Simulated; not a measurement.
# BeBa, r2SCAN: a self-consistent calculation at fixed positions

Program: an electronic-structure code (development build), plane waves with its own PAW datasets. The cell is a known structure type with other elements put in, at an estimated volume. It was generated, and needn't be a real material.

## Input

Lengths are in Å, energies in eV and positions fractional. Keys for the starting density, mixing and convergence are left out.

```yaml
crystal:
  lattice:
    - [0.0, 2.847236, 2.847236]
    - [2.847236, 0.0, 2.847236]
    - [2.847236, 2.847236, 0.0]
  atoms:
    - { symbol: Be, position: [0.0, 0.0, 0.0] }
    - { symbol: Ba, position: [0.25, 0.25, 0.25] }
kpoints:
  mp_grid: { grid: [6, 6, 6], shift: [0.0, 0.0, 0.0] }
magnetization:
  spin_polarized: false
scf:
  occupations: { method: cold, width: 0.0686 }
  lower_state_search: "off"
hamiltonian:
  pseudopotentials: { kind: paw }
  xc: r2scan
basis:
  ecutwfc: 500
```

## Result

- Free energy: -6052.8039 eV per cell, -3026.4019 eV per atom (its zero depends on the PAW datasets)
- Energy extrapolated to zero smearing: -6052.8038 eV per cell
- Valence electrons: 12
- k-points at the start of the run: 16
- Spin: not polarised

Electrons near each atom are the smooth valence density's integral over a sphere (radii in Å: Be 1.31, Ba 1.40). The spheres may overlap, only waves up to 11 Å⁻¹ are summed, and the values aren't ionic charges.

| Atom | Electrons |
|---|---|
| Be 1 | 2.11 |
| Ba 2 | 7.70 |

Long-wave Fourier components of the smooth valence density, as its integral over the cell times exp(-iG·r), in electrons:

| h k l | d, Å | Re | Im |
|---|---|---|---|
| 0 0 1 | 3.288 | 0.81 | -3.93 |
| 0 1 0 | 3.288 | 0.81 | -3.93 |
| 1 0 0 | 3.288 | 0.81 | -3.93 |
| 1 1 1 | 3.288 | 0.81 | 3.93 |
| 0 1 1 | 2.847 | -2.61 | 0.00 |
| 1 0 1 | 2.847 | -2.61 | 0.00 |
| 1 1 0 | 2.847 | -2.61 | 0.00 |
| 1 2 1 | 2.013 | 0.99 | 0.00 |
| 2 1 1 | 2.013 | 0.99 | 0.00 |
| 0 1 -1 | 2.013 | 0.99 | 0.00 |
| 1 0 -1 | 2.013 | 0.99 | 0.00 |
| 1 1 2 | 2.013 | 0.99 | 0.00 |
| 1 -1 0 | 2.013 | 0.99 | 0.00 |
| 0 1 2 | 1.717 | -0.06 | 0.17 |

This state isn't known to be the ground state.
